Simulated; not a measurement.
# Nd8Au8, PBE: a self-consistent calculation at fixed positions

Program: an electronic-structure code (development build), plane waves with its own PAW datasets. The cell is strained, with displaced atoms. It was generated, and needn't be a real material.

## Input

Lengths are in Å, energies in eV and positions fractional. Keys for the starting density, mixing and convergence are left out.

```yaml
crystal:
  lattice:
    - [7.740256, 3.499179, 0.099093]
    - [-0.114765, 7.227888, 0.014168]
    - [0.092009, 0.014168, 7.383384]
  atoms:
    - { symbol: Nd, position: [0.264727, 0.098166, 0.241368] }
    - { symbol: Nd, position: [0.250064, 0.117071, 0.770187] }
    - { symbol: Nd, position: [0.241881, 0.616312, 0.263524] }
    - { symbol: Nd, position: [0.262804, 0.617768, 0.767127] }
    - { symbol: Nd, position: [0.739458, 0.392025, 0.222087] }
    - { symbol: Nd, position: [0.760165, 0.395258, 0.754029] }
    - { symbol: Nd, position: [0.765818, 0.878137, 0.276723] }
    - { symbol: Nd, position: [0.750458, 0.869007, 0.753256] }
    - { symbol: Au, position: [0.995694, 0.013618, 0.017435] }
    - { symbol: Au, position: [0.977063, 0.008163, 0.479803] }
    - { symbol: Au, position: [0.996555, 0.498379, 0.016398] }
    - { symbol: Au, position: [0.002045, 0.49302, 0.508505] }
    - { symbol: Au, position: [0.500923, 0.247954, 0.013861] }
    - { symbol: Au, position: [0.484704, 0.243001, 0.528557] }
    - { symbol: Au, position: [0.481619, 0.779187, 0.972593] }
    - { symbol: Au, position: [0.523604, 0.772956, 0.515766] }
kpoints:
  mp_grid: { grid: [3, 3, 3], shift: [0.5, 0.5, 0.0] }
magnetization:
  spin_polarized: false
scf:
  occupations: { method: fermi_dirac }
  lower_state_search: "off"
hamiltonian:
  pseudopotentials: { kind: paw }
  xc: pbe
basis:
  ecutwfc: 420
```

## Result

- Free energy: -163840.7668 eV per cell, -10240.0479 eV per atom (its zero depends on the PAW datasets)
- Energy extrapolated to zero smearing: -163838.2621 eV per cell
- Valence electrons: 264
- k-points at the start of the run: 14
- Spin: not polarised

Electrons near each atom are the smooth valence density's integral over a sphere (radii in Å: Nd 1.40, Au 1.40). The spheres may overlap, only waves up to 11 Å⁻¹ are summed, and the values aren't ionic charges.

| Atom | Electrons |
|---|---|
| Nd 1 | 11.52 |
| Nd 2 | 11.55 |
| Nd 3 | 11.50 |
| Nd 4 | 11.50 |
| Nd 5 | 11.51 |
| Nd 6 | 11.52 |
| Nd 7 | 11.56 |
| Nd 8 | 11.54 |
| Au 9 | 17.84 |
| Au 10 | 17.85 |
| Au 11 | 17.86 |
| Au 12 | 17.83 |
| Au 13 | 17.84 |
| Au 14 | 17.81 |
| Au 15 | 17.90 |
| Au 16 | 17.86 |

Long-wave Fourier components of the smooth valence density, as its integral over the cell times exp(-iG·r), in electrons:

| h k l | d, Å | Re | Im |
|---|---|---|---|
| 1 0 0 | 7.793 | -0.07 | 2.16 |
| 0 0 1 | 7.382 | 3.11 | 1.58 |
| 0 1 0 | 6.633 | 5.40 | -0.46 |
| 1 1 0 | 6.480 | -9.55 | -1.47 |
| 1 0 1 | 5.426 | -0.20 | -16.1 |
| 1 0 -1 | 5.295 | -0.85 | 4.95 |
| 0 1 -1 | 4.949 | 1.44 | -0.40 |
| 0 1 1 | 4.918 | -4.02 | -7.23 |
| 1 1 1 | 4.904 | 12.6 | -12.0 |
| 1 1 -1 | 4.836 | 1.35 | -1.12 |
| 1 -1 0 | 4.281 | -3.08 | 1.30 |
| 2 1 0 | 4.158 | 8.77 | 0.74 |
| 2 0 0 | 3.897 | 43.4 | 10.6 |
| 1 -1 1 | 3.732 | -10.2 | -7.93 |

This state isn't known to be the ground state.
